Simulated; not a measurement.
# Li2Mn4O8, PBE: a self-consistent calculation at fixed positions

Program: an electronic-structure code (development build), plane waves with its own PAW datasets. The cell is a slab in vacuum. It was generated, and needn't be a real material.

## Input

Lengths are in Å, energies in eV and positions fractional. Keys for the starting density, mixing and convergence are left out.

```yaml
crystal:
  lattice:
    - [5.803779, 0.0, 0.0]
    - [-0.07699, -5.852556, 0.0]
    - [0.0, 0.0, 15.030412]
  atoms:
    - { symbol: Li, position: [0.947907, 0.957131, 0.033496] }
    - { symbol: Li, position: [0.453423, 0.945526, 0.162906] }
    - { symbol: Mn, position: [0.705003, 0.441595, 0.090538] }
    - { symbol: Mn, position: [0.244858, 0.466793, 0.092596] }
    - { symbol: Mn, position: [0.962901, 0.745143, 0.237864] }
    - { symbol: Mn, position: [0.936942, 0.231193, 0.259678] }
    - { symbol: O, position: [0.699496, 0.924816, 0.252119] }
    - { symbol: O, position: [0.746961, 0.487763, 0.242816] }
    - { symbol: O, position: [0.456689, 0.643407, 0.106934] }
    - { symbol: O, position: [0.914691, 0.622039, 0.097247] }
    - { symbol: O, position: [0.185496, 0.973387, 0.268977] }
    - { symbol: O, position: [0.140654, 0.465856, 0.232478] }
    - { symbol: O, position: [0.461377, 0.220445, 0.092422] }
    - { symbol: O, position: [0.958481, 0.210432, 0.100532] }
kpoints:
  mp_grid: { grid: [3, 3, 1], shift: [0.5, 0.5, 0.0] }
magnetization:
  spin_polarized: false
scf:
  occupations: { method: fermi_dirac }
  lower_state_search: "off"
hamiltonian:
  pseudopotentials: { kind: paw }
  xc: pbe
basis:
  ecutwfc: 420
```

## Result

- Free energy: -20536.7907 eV per cell, -1466.9136 eV per atom (its zero depends on the PAW datasets)
- Energy extrapolated to zero smearing: -20536.4593 eV per cell
- Valence electrons: 114
- k-points at the start of the run: 5
- Spin: not polarised

Electrons near each atom are the smooth valence density's integral over a sphere (radii in Å: Li 1.40, Mn 1.40, O 0.95). The spheres may overlap, only waves up to 11 Å⁻¹ are summed, and the values aren't ionic charges.

| Atom | Electrons |
|---|---|
| Li 1 | 3.00 |
| Li 2 | 3.34 |
| Mn 3 | 16.02 |
| Mn 4 | 15.56 |
| Mn 5 | 15.10 |
| Mn 6 | 14.71 |
| O 7 | 5.50 |
| O 8 | 5.55 |
| O 9 | 5.80 |
| O 10 | 5.78 |
| O 11 | 5.50 |
| O 12 | 5.59 |
| O 13 | 5.60 |
| O 14 | 5.57 |

Long-wave Fourier components of the smooth valence density, as the integral over the cell of the density times exp(-iG·r), in electrons:

| h k l | d, Å | Re | Im |
|---|---|---|---|
| 0 0 1 | 15.030 | 48.5 | -86.2 |
| 0 0 2 | 7.515 | -30.6 | -51.4 |
| 0 1 0 | 5.853 | -25.1 | -6.90 |
| 1 0 0 | 5.803 | 24.7 | 10.5 |
| 0 1 1 | 5.454 | -25.8 | 7.17 |
| 0 1 -1 | 5.454 | -20.7 | -19.7 |
| 1 0 1 | 5.414 | 7.65 | -23.1 |
| 1 0 -1 | 5.414 | -11.2 | 26.2 |
| 0 0 3 | 5.010 | -11.8 | -1.53 |
| 0 1 2 | 4.617 | -15.7 | 20.6 |
| 0 1 -2 | 4.617 | -5.58 | -32.8 |
| 1 0 2 | 4.593 | -24.3 | -4.22 |
| 1 0 -2 | 4.593 | -26.3 | -11.0 |
| 1 -1 0 | 4.148 | 0.44 | -0.80 |

This state isn't known to be the ground state. Spin polarisation was switched off, and a magnetic state may lie much lower.
